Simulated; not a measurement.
# Pb6S2Rh, r2SCAN: a self-consistent calculation at fixed positions

Program: an electronic-structure code (development build), plane waves with its own PAW datasets. The cell is a known structure type with other elements put in, at an estimated volume. It was generated, and needn't be a real material.

## Input

Lengths are in Å, energies in eV and positions fractional. Keys for the starting density, mixing and convergence are left out.

```yaml
crystal:
  lattice:
    - [4.515584, 0.0, 0.0]
    - [-0.547132, 7.07828, 0.0]
    - [-1.205991, -2.180484, 8.133817]
  atoms:
    - { symbol: Pb, position: [0.4047, 0.0107, 0.2812] }
    - { symbol: Pb, position: [0.5953, 0.9893, 0.7188] }
    - { symbol: Pb, position: [0.2453, 0.306, 0.0546] }
    - { symbol: Pb, position: [0.7547, 0.694, 0.9454] }
    - { symbol: S, position: [0.1853, 0.2605, 0.2818] }
    - { symbol: S, position: [0.8147, 0.7395, 0.7182] }
    - { symbol: Rh, position: [0.5, 0.5, 0.5] }
    - { symbol: Pb, position: [0.1953, 0.3581, 0.6589] }
    - { symbol: Pb, position: [0.8047, 0.6419, 0.3411] }
kpoints:
  mp_grid: { grid: [4, 3, 3], shift: [0.5, 0.0, 0.0] }
magnetization:
  spin_polarized: false
scf:
  occupations: { method: fermi_dirac }
  lower_state_search: "off"
hamiltonian:
  pseudopotentials: { kind: paw }
  xc: r2scan
basis:
  ecutwfc: 500
```

## Result

- Free energy: -79741.8393 eV per cell, -8860.2044 eV per atom (its zero depends on the PAW datasets)
- Energy extrapolated to zero smearing: -79741.7595 eV per cell
- Valence electrons: 113
- k-points at the start of the run: 18
- Spin: not polarised

Electrons near each atom are the smooth valence density's integral over a sphere (radii in Å: Pb 1.40, S 1.32, Rh 1.40). The spheres may overlap, only waves up to 11 Å⁻¹ are summed, and the values aren't ionic charges.

| Atom | Electrons |
|---|---|
| Pb 1 | 12.31 |
| Pb 2 | 12.31 |
| Pb 3 | 12.34 |
| Pb 4 | 12.34 |
| S 5 | 6.17 |
| S 6 | 6.17 |
| Rh 7 | 16.66 |
| Pb 8 | 12.08 |
| Pb 9 | 12.08 |

Long-wave Fourier components of the smooth valence density, as its integral over the cell times exp(-iG·r), in electrons:

| h k l | d, Å | Re | Im |
|---|---|---|---|
| 0 0 1 | 8.134 | -12.8 | 0.00 |
| 0 1 0 | 6.837 | -15.5 | 0.00 |
| 0 1 -1 | 6.064 | 14.1 | 0.00 |
| 0 1 1 | 4.672 | 7.87 | 0.00 |
| 1 0 0 | 4.440 | -19.8 | 0.00 |
| 1 0 -1 | 4.202 | 21.8 | 0.00 |
| 0 0 2 | 4.067 | -4.61 | 0.00 |
| 0 1 -2 | 3.977 | -9.01 | 0.00 |
| 1 -1 0 | 3.939 | 31.9 | 0.00 |
| 1 0 1 | 3.650 | 4.06 | 0.00 |
| 1 1 -1 | 3.618 | -0.99 | 0.00 |
| 1 -1 1 | 3.547 | -18.1 | 0.00 |
| 1 -1 -1 | 3.542 | 17.6 | 0.00 |
| 1 1 0 | 3.540 | -41.9 | 0.00 |

This state isn't known to be the ground state.
